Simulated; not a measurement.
# Cu2F3, PBEsol +U: a self-consistent calculation at fixed positions

Program: an electronic-structure code (development build), plane waves with its own PAW datasets. The cell is a crystal's, with a point defect. It was generated, and needn't be a real material.

## Input

Lengths are in Å, energies in eV and positions fractional. Keys for the starting density, mixing and convergence are left out.

```yaml
crystal:
  lattice:
    - [3.258178, 0.004898, 0.000752]
    - [0.006763, 4.5219, 0.000647]
    - [0.531322, 0.001447, 4.560404]
  atoms:
    - { symbol: Cu, position: [0.027142, 0.010856, 0.004678], spin: 1, spin_axis: [0.52683, 0.00092, 0.84997] }
    - { symbol: Cu, position: [0.506385, 0.495493, 0.480953], spin: 1, spin_axis: [0.36085, 0.0004, -0.93262] }
    - { symbol: F, position: [0.982889, 0.277088, 0.293364] }
    - { symbol: F, position: [0.076455, 0.699195, 0.720144] }
    - { symbol: F, position: [0.445159, 0.177544, 0.796306] }
kpoints:
  mp_grid: { grid: [6, 4, 4], shift: [0.0, 0.0, 0.5] }
magnetization:
  noncollinear: true
  spin_orbit: false
scf:
  occupations: { method: gaussian, width: 0.2811 }
hamiltonian:
  pseudopotentials: { kind: paw }
  xc: pbesol
  hubbard:
    sites: [{ species: Cu, l: d, u_eff: 5.7 }]
    projectors: all-electron-ortho-atomic
basis:
  ecutwfc: 420
```

## Result

- Free energy: -15574.0618 eV per cell, -3114.8124 eV per atom (its zero depends on the PAW datasets)
- Energy extrapolated to zero smearing: -15574.0440 eV per cell
- Valence electrons: 59
- k-points at the start of the run: 96
- Spin: spinor wavefunctions
- Total spin moment of the cell: about (0.5, 0.0, 0.9) μB

Electrons near each atom are the smooth valence density's integral over a sphere (radii in Å: Cu 1.40, F 0.96). The spheres may overlap, only waves up to 11 Å⁻¹ are summed, and the values aren't ionic charges. The spin moments are the program's own, under a smooth weight round each atom that overlaps its neighbours', so an atom can show some of a neighbour's spin and they needn't add up to the total.

| Atom | Electrons | Spin moment (x, y, z), μB |
|---|---|---|
| Cu 1 | 19.33 | 0.26, 0.00, 0.52 |
| Cu 2 | 18.61 | 0.09, 0.00, 0.18 |
| F 3 | 6.73 | 0.05, 0.00, 0.11 |
| F 4 | 6.68 | 0.05, 0.00, 0.09 |
| F 5 | 6.75 | 0.07, 0.00, 0.14 |

Eigenvalues of the Hubbard occupation matrices (spin and orbital together):

- Cu 1 3d: 0.44 0.98 0.98 0.99 1.00 1.00 1.00 1.00 1.00 1.00
- Cu 2 3d: 0.80 0.97 0.99 0.99 0.99 1.00 1.00 1.00 1.00 1.00

Long-wave Fourier components of the smooth valence density, as its integral over the cell times exp(-iG·r), in electrons:

| h k l | d, Å | Re | Im |
|---|---|---|---|
| 0 0 1 | 4.560 | -1.09 | 3.81 |
| 0 1 0 | 4.522 | -0.44 | -7.52 |
| 1 0 0 | 3.236 | 4.96 | -5.87 |
| 0 1 1 | 3.211 | 25.0 | 1.34 |
| 0 1 -1 | 3.211 | 36.7 | -4.53 |
| 1 0 1 | 2.797 | 28.7 | -7.07 |
| 1 1 0 | 2.635 | 23.8 | 0.07 |
| 1 -1 0 | 2.628 | 21.6 | -6.02 |
| 1 0 -1 | 2.506 | 18.6 | 0.61 |
| 1 1 1 | 2.381 | -13.6 | -5.70 |
| 1 -1 1 | 2.376 | 12.5 | -6.86 |
| 0 0 2 | 2.280 | 13.0 | 5.45 |
| 0 2 0 | 2.261 | 14.4 | -5.72 |
| 1 1 -1 | 2.194 | 10.1 | 2.42 |

This state isn't known to be the ground state.
